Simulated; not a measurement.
# Na2, r2SCANh: a self-consistent calculation at fixed positions

Program: an electronic-structure code (development build), plane waves with its own PAW datasets. The cell is strained, with displaced atoms. It was generated, and needn't be a real material.

## Input

Lengths are in Å, energies in eV and positions fractional. Keys for the starting density, mixing and convergence are left out.

```yaml
crystal:
  lattice:
    - [-3.967068, -0.149794, 4.201975]
    - [1.981554, -2.054298, 2.173904]
    - [2.050251, 2.041899, 2.092808]
  atoms:
    - { symbol: Na, position: [0.992379, 0.03161, 0.055924] }
    - { symbol: Na, position: [0.517222, 0.510576, 0.499868] }
kpoints:
  mp_grid: { grid: [2, 4, 4], shift: [0, 0, 0] }
magnetization:
  spin_polarized: false
scf:
  occupations: { method: methfessel_paxton, width: 0.0348 }
hamiltonian:
  pseudopotentials: { kind: paw }
  xc: r2scanh
basis:
  ecutwfc: 500
```

## Result

The hybrid ran on the mesh above. Its free energy and density were then corrected to a 3×5×5 mesh, by adding the change that an r2SCAN run showed between the two meshes.

- Free energy: -2976.9760 eV per cell, -1488.4880 eV per atom (its zero depends on the PAW datasets)
- Valence electrons: 18
- k-points at the start of the run: 20
- Spin: not polarised

Electrons near each atom are the smooth valence density's integral over a sphere (radii in Å: Na 1.40). The spheres may overlap, only waves up to 11 Å⁻¹ are summed, and the values aren't ionic charges.

| Atom | Electrons |
|---|---|
| Na 1 | 8.22 |
| Na 2 | 8.22 |

Long-wave Fourier components of the smooth valence density, as its integral over the cell times exp(-iG·r), in electrons:

| h k l | d, Å | Re | Im |
|---|---|---|---|
| 1 0 0 | 5.764 | 0.04 | 1.26 |
| 0 1 0 | 3.358 | -0.12 | -0.90 |
| 0 0 1 | 3.352 | -0.42 | -2.35 |
| 1 1 0 | 3.001 | 13.1 | -2.14 |
| 0 1 1 | 2.930 | 12.1 | -3.86 |
| 1 0 -1 | 2.910 | 12.5 | 1.83 |
| 1 0 1 | 2.885 | 12.7 | -2.65 |
| 2 0 0 | 2.882 | 12.9 | -0.78 |
| 1 -1 0 | 2.812 | 12.7 | 1.31 |
| 1 1 1 | 2.674 | -0.69 | -1.95 |
| 1 -1 -1 | 2.554 | -1.07 | 3.75 |
| 2 1 0 | 2.273 | 0.20 | 1.03 |
| 2 0 -1 | 2.196 | -0.43 | 3.70 |
| 2 0 1 | 2.175 | -0.05 | -0.23 |

This state isn't known to be the ground state.
